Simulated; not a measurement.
# Ni2Sb2, r2SCAN: a self-consistent calculation at fixed positions

Program: an electronic-structure code (development build), plane waves with its own PAW datasets. The cell is a known structure type with other elements put in, at an estimated volume. It was generated, and needn't be a real material.

## Input

Lengths are in Å, energies in eV and positions fractional. Keys for the starting density, mixing and convergence are left out.

```yaml
crystal:
  lattice:
    - [5.46690407, 2.73345203, 2.73345203]
    - [2.73345203, 5.46690407, 2.73345203]
    - [2.73345203, 2.73345203, 5.46690407]
  atoms:
    - { symbol: Ni, position: [0.0, 0.0, 0.0], spin: 3.0 }
    - { symbol: Ni, position: [0.5, 0.5, 0.5], spin: 3.0 }
    - { symbol: Sb, position: [0.25, 0.25, 0.25] }
    - { symbol: Sb, position: [0.75, 0.75, 0.75] }
kpoints:
  mp_grid: { grid: [6, 6, 6], shift: [0.5, 0.5, 0.5] }
magnetization:
  spin_polarized: true
scf:
  occupations: { method: fermi_dirac }
hamiltonian:
  pseudopotentials: { kind: paw }
  xc: r2scan
basis:
  ecutwfc: 500
```

## Result

- Free energy: -24688.2809 eV per cell, -6172.0702 eV per atom (its zero depends on the PAW datasets)
- Energy extrapolated to zero smearing: -24688.2343 eV per cell
- Valence electrons: 66
- k-points at the start of the run: 28
- Spin: collinear, with every site's spin moment under 0.01 μB

Electrons near each atom are the smooth valence density's integral over a sphere (radii in Å: Ni 1.38, Sb 1.40). The spheres may overlap, only waves up to 11 Å⁻¹ are summed, and the values aren't ionic charges.

| Atom | Electrons |
|---|---|
| Ni 1 | 17.50 |
| Ni 2 | 17.50 |
| Sb 3 | 13.04 |
| Sb 4 | 13.04 |

Long-wave Fourier components of the smooth valence density, as its integral over the cell times exp(-iG·r), in electrons:

| h k l | d, Å | Re | Im |
|---|---|---|---|
| 0 1 1 | 3.156 | 9.49 | 0.00 |
| 1 0 1 | 3.156 | 9.49 | 0.00 |
| 1 1 0 | 3.156 | 9.49 | 0.00 |
| 2 2 2 | 3.156 | 9.49 | 0.00 |
| 1 1 2 | 2.733 | 42.2 | 0.00 |
| 1 2 1 | 2.733 | 42.2 | 0.00 |
| 2 1 1 | 2.733 | 42.2 | 0.00 |
| 0 1 -1 | 1.933 | 31.7 | 0.00 |
| 1 0 -1 | 1.933 | 31.7 | 0.00 |
| 1 -1 0 | 1.933 | 31.7 | 0.00 |
| 3 2 3 | 1.933 | 31.7 | 0.00 |
| 3 3 2 | 1.933 | 31.7 | 0.00 |
| 2 3 3 | 1.933 | 31.7 | 0.00 |
| 0 0 2 | 1.648 | 8.46 | 0.00 |

This state isn't known to be the ground state.
